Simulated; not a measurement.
# LaSb, a composed functional: a self-consistent calculation at fixed positions

Program: an electronic-structure code (development build), plane waves with its own PAW datasets. The cell is a crystal's, with a point defect. It was generated, and needn't be a real material.

## Input

Lengths are in Å, energies in eV and positions fractional. Keys for the starting density, mixing and convergence are left out.

```yaml
crystal:
  lattice:
    - [0.043604, 3.248031, 3.221744]
    - [3.168516, 0.07571, 3.189638]
    - [3.165989, 3.213398, 0.078237]
  atoms:
    - { symbol: La, position: [0.000602, 0.932675, 0.047925] }
    - { symbol: Sb, position: [0.56612, 0.530245, 0.448101] }
kpoints:
  mp_grid: { grid: [3, 3, 3], shift: [0, 0, 0] }
magnetization:
  spin_polarized: false
scf:
  occupations: { method: gaussian, width: 0.0722 }
hamiltonian:
  pseudopotentials: { kind: paw }
  xc: { preset: r2scan0, exx: 0.077 }
basis:
  ecutwfc: 500
```

## Result

The hybrid ran on the mesh above. Its free energy and density were then corrected to a 5×5×5 mesh, by adding the change that an r2SCAN run showed between the two meshes.

- Free energy: -12765.7712 eV per cell, -6382.8856 eV per atom (its zero depends on the PAW datasets)
- Valence electrons: 26
- k-points at the start of the run: 14
- Spin: not polarised

Electrons near each atom are the smooth valence density's integral over a sphere (radii in Å: La 1.40, Sb 1.40). The spheres may overlap, only waves up to 11 Å⁻¹ are summed, and the values aren't ionic charges.

| Atom | Electrons |
|---|---|
| La 1 | 8.29 |
| Sb 2 | 13.47 |

Long-wave Fourier components of the smooth valence density, as its integral over the cell times exp(-iG·r), in electrons:

| h k l | d, Å | Re | Im |
|---|---|---|---|
| 1 1 1 | 3.734 | -4.74 | 3.56 |
| 1 0 0 | 3.666 | -4.21 | 4.20 |
| 0 1 0 | 3.618 | -5.37 | 4.13 |
| 0 0 1 | 3.614 | -4.79 | -4.88 |
| 1 0 1 | 3.191 | 13.6 | -2.15 |
| 1 1 0 | 3.165 | 11.5 | -3.63 |
| 0 1 1 | 3.145 | 13.5 | 1.79 |
| 2 1 1 | 2.287 | 7.34 | -4.09 |
| 1 1 2 | 2.254 | 8.76 | -0.08 |
| 1 2 1 | 2.247 | 7.68 | -1.93 |
| 1 -1 0 | 2.226 | 8.29 | -2.33 |
| 1 0 -1 | 2.215 | 6.71 | -3.82 |
| 0 1 -1 | 2.209 | 7.15 | -1.90 |
| 2 1 2 | 1.948 | -3.91 | 1.79 |

This state isn't known to be the ground state.
